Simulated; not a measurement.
# Zn8P6, r2SCAN: a self-consistent calculation at fixed positions

Program: an electronic-structure code (development build), plane waves with its own PAW datasets. The cell is a crystal's, with a point defect. It was generated, and needn't be a real material.

## Input

Lengths are in Å, energies in eV and positions fractional. Keys for the starting density, mixing and convergence are left out.

```yaml
crystal:
  lattice:
    - [-3.796727, 3.734539, 3.781403]
    - [3.87742, -3.693213, 3.82077]
    - [3.880937, 3.777423, -3.740077]
  atoms:
    - { symbol: Zn, position: [0.180904, 0.154024, 0.193404] }
    - { symbol: Zn, position: [0.861093, 0.522163, 0.02737] }
    - { symbol: P, position: [0.533035, 0.018644, 0.348867] }
    - { symbol: Zn, position: [0.014485, 0.849943, 0.49403] }
    - { symbol: Zn, position: [0.317668, 0.488807, 0.019561] }
    - { symbol: Zn, position: [0.654197, 0.671644, 0.630266] }
    - { symbol: Zn, position: [0.991649, 0.298189, 0.504488] }
    - { symbol: Zn, position: [0.509385, 0.048762, 0.898178] }
    - { symbol: P, position: [0.262984, 0.634418, 0.376952] }
    - { symbol: Zn, position: [0.373771, 0.237767, 0.630615] }
    - { symbol: P, position: [0.776905, 0.898483, 0.143854] }
    - { symbol: P, position: [0.167249, 0.807856, 0.923458] }
    - { symbol: P, position: [0.625484, 0.373847, 0.260402] }
    - { symbol: P, position: [0.826434, 0.077486, 0.725694] }
kpoints:
  mp_grid: { grid: [4, 4, 4], shift: [0.5, 0.5, 0.0] }
magnetization:
  spin_polarized: false
scf:
  occupations: { method: fermi_dirac }
  lower_state_search: "off"
hamiltonian:
  pseudopotentials: { kind: paw }
  xc: r2scan
basis:
  ecutwfc: 500
```

## Result

- Free energy: -31156.4361 eV per cell, -2225.4597 eV per atom (its zero depends on the PAW datasets)
- Energy extrapolated to zero smearing: -31156.3506 eV per cell
- Valence electrons: 126
- k-points at the start of the run: 32
- Spin: not polarised

Electrons near each atom are the smooth valence density's integral over a sphere (radii in Å: Zn 1.40, P 1.39). The spheres may overlap, only waves up to 11 Å⁻¹ are summed, and the values aren't ionic charges.

| Atom | Electrons |
|---|---|
| Zn 1 | 11.43 |
| Zn 2 | 11.20 |
| P 3 | 4.59 |
| Zn 4 | 11.30 |
| Zn 5 | 11.19 |
| Zn 6 | 11.38 |
| Zn 7 | 11.29 |
| Zn 8 | 11.47 |
| P 9 | 4.53 |
| Zn 10 | 11.38 |
| P 11 | 4.55 |
| P 12 | 4.52 |
| P 13 | 4.63 |
| P 14 | 4.59 |

Long-wave Fourier components of the smooth valence density, as its integral over the cell times exp(-iG·r), in electrons:

| h k l | d, Å | Re | Im |
|---|---|---|---|
| 0 1 0 | 5.486 | 0.06 | -10.3 |
| 0 0 1 | 5.455 | -2.49 | 1.92 |
| 1 0 -1 | 5.373 | -3.96 | 9.38 |
| 1 0 0 | 5.371 | 1.70 | -6.41 |
| 1 -1 0 | 5.337 | 12.8 | -7.30 |
| 0 1 -1 | 5.314 | -4.67 | -2.36 |
| 1 -1 -1 | 3.878 | -16.4 | 0.52 |
| 1 1 -1 | 3.800 | -1.94 | 12.6 |
| 1 -1 1 | 3.755 | -12.1 | -2.71 |
| 0 1 1 | 3.190 | -10.9 | 1.30 |
| 1 1 0 | 3.151 | -18.4 | -1.05 |
| 1 0 -2 | 3.134 | 15.0 | 2.13 |
| 1 0 1 | 3.133 | -18.5 | -16.5 |
| 1 -2 0 | 3.131 | -8.24 | -9.90 |

This state isn't known to be the ground state.
